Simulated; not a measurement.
# MgO, PBE0: a self-consistent calculation at fixed positions

Program: an electronic-structure code (development build), plane waves with its own PAW datasets. The cell matches entry 9006769 of the Crystallography Open Database, at 1.002 times its volume per atom.

## Input

Lengths are in Å, energies in eV and positions fractional. Keys for the starting density, mixing and convergence are left out.

```yaml
crystal:
  lattice:
    - [0.0, 2.14176028, 2.14176028]
    - [2.14176028, 0.0, 2.14176028]
    - [2.14176028, 2.14176028, 0.0]
  atoms:
    - { symbol: Mg, position: [0.0, 0.0, 0.0] }
    - { symbol: O, position: [0.5, 0.5, 0.5] }
kpoints:
  mp_grid: { grid: [3, 3, 3], shift: [0, 0, 0] }
magnetization:
  spin_polarized: false
scf:
  occupations: { method: methfessel_paxton, width: 0.0138 }
hamiltonian:
  pseudopotentials: { kind: paw }
  xc: pbe0
basis:
  ecutwfc: 420
```

## Result

The hybrid ran on the mesh above. Its free energy and density were then corrected to a 7×7×7 mesh, by adding the change that a PBE run showed between the two meshes.

- Free energy: -2494.5824 eV per cell, -1247.2912 eV per atom (its zero depends on the PAW datasets)
- Valence electrons: 16
- k-points at the start of the run: 4
- Spin: not polarised

Electrons near each atom are the smooth valence density's integral over a sphere (radii in Å: Mg 1.40, O 0.95). The spheres may overlap, only waves up to 11 Å⁻¹ are summed, and the values aren't ionic charges.

| Atom | Electrons |
|---|---|
| Mg 1 | 9.55 |
| O 2 | 5.80 |

Long-wave Fourier components of the smooth valence density, as its integral over the cell times exp(-iG·r), in electrons:

| h k l | d, Å | Re | Im |
|---|---|---|---|
| 0 1 0 | 2.473 | 2.56 | 0.00 |
| 1 0 0 | 2.473 | 2.56 | 0.00 |
| 1 1 1 | 2.473 | 2.56 | 0.00 |
| 0 0 1 | 2.473 | 2.56 | 0.00 |
| 0 1 1 | 2.142 | 9.38 | 0.00 |
| 1 0 1 | 2.142 | 9.38 | 0.00 |
| 1 1 0 | 2.142 | 9.38 | 0.00 |
| 1 1 2 | 1.514 | 6.42 | 0.00 |
| 1 -1 0 | 1.514 | 6.42 | 0.00 |
| 0 1 -1 | 1.514 | 6.42 | 0.00 |
| 1 0 -1 | 1.514 | 6.42 | 0.00 |
| 1 2 1 | 1.514 | 6.42 | 0.00 |
| 2 1 1 | 1.514 | 6.42 | 0.00 |
| 1 -1 1 | 1.292 | 2.66 | 0.00 |

This state isn't known to be the ground state.
